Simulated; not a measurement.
# S8MnCu6, r2SCAN: a self-consistent calculation at fixed positions

Program: an electronic-structure code (development build), plane waves with its own PAW datasets. The cell is a known structure type with other elements put in, at an estimated volume. It was generated, and needn't be a real material.

## Input

Lengths are in Å, energies in eV and positions fractional. Keys for the starting density, mixing and convergence are left out.

```yaml
crystal:
  lattice:
    - [6.28739164, 0.0, 0.0]
    - [0.03292537, 6.28730486, 0.0]
    - [0.03292537, 0.0327518, 6.28721907]
  atoms:
    - { symbol: S, position: [0.37939, 0.12593, 0.74358] }
    - { symbol: S, position: [0.74358, 0.37939, 0.12593] }
    - { symbol: S, position: [0.12593, 0.74358, 0.37939] }
    - { symbol: S, position: [0.62061, 0.87407, 0.25642] }
    - { symbol: S, position: [0.25642, 0.62061, 0.87407] }
    - { symbol: S, position: [0.87407, 0.25642, 0.62061] }
    - { symbol: S, position: [0.24117, 0.24117, 0.24117] }
    - { symbol: S, position: [0.75883, 0.75883, 0.75883] }
    - { symbol: Mn, position: [0.0, 0.0, 0.0] }
    - { symbol: Cu, position: [0.22509, 0.41632, 0.56109] }
    - { symbol: Cu, position: [0.56109, 0.22509, 0.41632] }
    - { symbol: Cu, position: [0.41632, 0.56109, 0.22509] }
    - { symbol: Cu, position: [0.77491, 0.58368, 0.43891] }
    - { symbol: Cu, position: [0.43891, 0.77491, 0.58368] }
    - { symbol: Cu, position: [0.58368, 0.43891, 0.77491] }
kpoints:
  mp_grid: { grid: [3, 3, 3], shift: [0.5, 0.5, 0.5] }
magnetization:
  spin_polarized: false
scf:
  occupations: { method: methfessel_paxton, width: 0.1126 }
  lower_state_search: "off"
hamiltonian:
  pseudopotentials: { kind: paw }
  xc: r2scan
basis:
  ecutwfc: 500
```

## Result

- Free energy: -50934.3646 eV per cell, -3395.6243 eV per atom (its zero depends on the PAW datasets)
- Energy extrapolated to zero smearing: -50934.3644 eV per cell
- Valence electrons: 177
- k-points at the start of the run: 6
- Spin: not polarised

Electrons near each atom are the smooth valence density's integral over a sphere (radii in Å: S 1.32, Mn 1.40, Cu 1.40). The spheres may overlap, only waves up to 11 Å⁻¹ are summed, and the values aren't ionic charges.

| Atom | Electrons |
|---|---|
| S 1 | 5.28 |
| S 2 | 5.28 |
| S 3 | 5.28 |
| S 4 | 5.28 |
| S 5 | 5.28 |
| S 6 | 5.28 |
| S 7 | 5.30 |
| S 8 | 5.30 |
| Mn 9 | 13.69 |
| Cu 10 | 18.89 |
| Cu 11 | 18.89 |
| Cu 12 | 18.89 |
| Cu 13 | 18.89 |
| Cu 14 | 18.89 |
| Cu 15 | 18.89 |

Long-wave Fourier components of the smooth valence density, as its integral over the cell times exp(-iG·r), in electrons:

| h k l | d, Å | Re | Im |
|---|---|---|---|
| 0 1 0 | 6.287 | -44.4 | 0.00 |
| 0 0 1 | 6.287 | -44.4 | 0.00 |
| 1 0 0 | 6.287 | -44.4 | 0.00 |
| 1 1 0 | 4.457 | 26.7 | 0.00 |
| 0 1 1 | 4.457 | 26.7 | 0.00 |
| 1 0 1 | 4.457 | 26.7 | 0.00 |
| 0 1 -1 | 4.434 | 24.1 | 0.00 |
| 1 0 -1 | 4.434 | 24.1 | 0.00 |
| 1 -1 0 | 4.434 | 24.1 | 0.00 |
| 1 1 1 | 3.649 | 37.9 | 0.00 |
| 1 1 -1 | 3.624 | 18.5 | 0.00 |
| 1 -1 1 | 3.624 | 18.5 | 0.00 |
| 1 -1 -1 | 3.624 | 18.5 | 0.00 |
| 0 2 0 | 3.144 | 7.63 | 0.00 |

This state isn't known to be the ground state.
